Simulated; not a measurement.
# O6H6Y, LDA: a self-consistent calculation at fixed positions

Program: an electronic-structure code (development build), plane waves with its own PAW datasets. The cell is a crystal's, with a point defect. It was generated, and needn't be a real material.

## Input

Lengths are in Å, energies in eV and positions fractional. Keys for the starting density, mixing and convergence are left out.

```yaml
crystal:
  lattice:
    - [6.250845, -0.040107, 0.00053]
    - [-3.160156, 5.451306, 0.001602]
    - [0.0003, 0.001221, 3.478397]
  atoms:
    - { symbol: O, position: [0.385231, 0.294767, 0.270008] }
    - { symbol: O, position: [0.077467, 0.403259, 0.748347] }
    - { symbol: O, position: [0.693431, 0.07339, 0.235096] }
    - { symbol: O, position: [0.588139, 0.675192, 0.756835] }
    - { symbol: O, position: [0.898433, 0.595269, 0.219996] }
    - { symbol: O, position: [0.280414, 0.901518, 0.769658] }
    - { symbol: H, position: [0.248945, 0.144622, 0.287613] }
    - { symbol: H, position: [0.13081, 0.262605, 0.73874] }
    - { symbol: H, position: [0.84856, 0.10468, 0.240048] }
    - { symbol: H, position: [0.749875, 0.860621, 0.77531] }
    - { symbol: H, position: [0.905851, 0.753781, 0.252191] }
    - { symbol: H, position: [0.144982, 0.890653, 0.774301] }
    - { symbol: "Y", position: [0.334931, 0.667398, 0.245034] }
kpoints:
  mp_grid: { grid: [4, 4, 5], shift: [0.5, 0.5, 0.5] }
magnetization:
  spin_polarized: false
scf:
  occupations: { method: methfessel_paxton, width: 0.2315 }
  lower_state_search: "off"
hamiltonian:
  pseudopotentials: { kind: paw }
  xc: lda
basis:
  ecutwfc: 420
```

## Result

- Free energy: -7164.4176 eV per cell, -551.1090 eV per atom (its zero depends on the PAW datasets)
- Energy extrapolated to zero smearing: -7164.4053 eV per cell
- Valence electrons: 53
- k-points at the start of the run: 40
- Spin: not polarised

Electrons near each atom are the smooth valence density's integral over a sphere (radii in Å: O 0.95, H 0.66, Y 1.40). The spheres may overlap, only waves up to 11 Å⁻¹ are summed, and the values aren't ionic charges.

| Atom | Electrons |
|---|---|
| O 1 | 5.64 |
| O 2 | 5.59 |
| O 3 | 5.68 |
| O 4 | 5.61 |
| O 5 | 5.53 |
| O 6 | 5.86 |
| H 7 | 1.26 |
| H 8 | 0.78 |
| H 9 | 1.29 |
| H 10 | 0.78 |
| H 11 | 1.02 |
| H 12 | 1.56 |
| Y 13 | 8.91 |

Long-wave Fourier components of the smooth valence density, as its integral over the cell times exp(-iG·r), in electrons:

| h k l | d, Å | Re | Im |
|---|---|---|---|
| 1 -1 0 | 5.448 | -5.25 | 6.62 |
| 0 1 0 | 5.431 | -5.84 | 7.39 |
| 1 0 0 | 5.388 | -4.88 | -7.40 |
| 0 0 1 | 3.478 | 1.73 | -5.85 |
| 1 -2 0 | 3.151 | -4.12 | 0.39 |
| 2 -1 0 | 3.125 | -6.99 | -1.06 |
| 1 1 0 | 3.116 | -4.00 | -0.68 |
| 1 -1 -1 | 2.932 | 1.01 | -2.30 |
| 1 -1 1 | 2.932 | -3.74 | 1.65 |
| 0 1 1 | 2.930 | -3.32 | 2.94 |
| 0 1 -1 | 2.928 | 3.79 | 0.39 |
| 1 0 1 | 2.923 | 4.40 | 3.99 |
| 1 0 -1 | 2.922 | -3.29 | -2.30 |
| 2 -2 0 | 2.724 | -5.06 | -4.80 |

This state isn't known to be the ground state.
